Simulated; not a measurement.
# Eu2As2Ag2, r2SCAN with spin-orbit coupling: a self-consistent calculation at fixed positions

Program: an electronic-structure code (development build), plane waves with its own PAW datasets. The cell is strained, with displaced atoms. It was generated, and needn't be a real material.

## Input

Lengths are in Å, energies in eV and positions fractional. Keys for the starting density, mixing and convergence are left out.

```yaml
crystal:
  lattice:
    - [2.23319, 3.940399, -0.030589]
    - [-2.279743, 3.967276, 0.033172]
    - [-0.114462, 0.002677, 8.081112]
  atoms:
    - { symbol: Eu, position: [0.000938, 0.036165, 0.992572], spin: 7, spin_axis: [-0.90058, 0.41296, 0.13573] }
    - { symbol: Eu, position: [0.998483, 0.969998, 0.509124], spin: 7, spin_axis: [-0.90058, 0.41296, 0.13573] }
    - { symbol: As, position: [0.337559, 0.328811, 0.256944] }
    - { symbol: As, position: [0.643691, 0.653016, 0.742703] }
    - { symbol: Ag, position: [0.329913, 0.318386, 0.745446] }
    - { symbol: Ag, position: [0.655226, 0.672676, 0.25511] }
kpoints:
  mp_grid: { grid: [5, 5, 3], shift: [0.0, 0.0, 0.5] }
magnetization:
  noncollinear: true
  spin_orbit: true
scf:
  occupations: { method: fermi_dirac }
hamiltonian:
  pseudopotentials: { kind: paw_fr }
  xc: r2scan
basis:
  ecutwfc: 500
```

## Result

- Free energy: -42445.1502 eV per cell, -7074.1917 eV per atom (its zero depends on the PAW datasets)
- Energy extrapolated to zero smearing: -42445.1012 eV per cell
- Valence electrons: 102
- k-points at the start of the run: 75
- Spin: spinor wavefunctions
- Total spin moment of the cell: about (-12.6, 5.8, 1.9) μB

Electrons near each atom are the smooth valence density's integral over a sphere (radii in Å: Eu 1.40, As 1.40, Ag 1.40). The spheres may overlap, only waves up to 11 Å⁻¹ are summed, and the values aren't ionic charges. The spin moments are the program's own, under a smooth weight round each atom that overlaps its neighbours', so an atom can show some of a neighbour's spin and they needn't add up to the total.

| Atom | Electrons | Spin moment (x, y, z), μB |
|---|---|---|
| Eu 1 | 14.77 | -5.83, 2.67, 0.88 |
| Eu 2 | 14.78 | -5.81, 2.66, 0.88 |
| As 3 | 14.15 | 0.04, -0.02, -0.01 |
| As 4 | 14.20 | 0.03, -0.01, -0.01 |
| Ag 5 | 18.21 | -0.01, 0.01, 0.00 |
| Ag 6 | 18.18 | 0.00, 0.00, 0.00 |

Long-wave Fourier components of the smooth valence density, as its integral over the cell times exp(-iG·r), in electrons:

| h k l | d, Å | Re | Im |
|---|---|---|---|
| 0 0 1 | 8.079 | -2.35 | 1.58 |
| 0 0 2 | 4.039 | -29.7 | -0.20 |
| 1 1 0 | 3.954 | -2.00 | -2.71 |
| 0 1 0 | 3.939 | -2.30 | -1.52 |
| 1 0 0 | 3.899 | -5.27 | -1.47 |
| 0 1 1 | 3.575 | 7.02 | -3.87 |
| 1 1 1 | 3.552 | -2.51 | -2.87 |
| 1 1 -1 | 3.551 | 4.04 | -6.35 |
| 1 0 -1 | 3.545 | -4.59 | -1.38 |
| 0 1 -1 | 3.506 | -5.34 | -5.32 |
| 1 0 1 | 3.478 | 6.58 | 1.01 |
| 0 1 2 | 2.856 | 39.6 | 0.35 |
| 1 0 -2 | 2.840 | 41.9 | 1.46 |
| 1 1 2 | 2.826 | 38.5 | 1.23 |

This state isn't known to be the ground state.
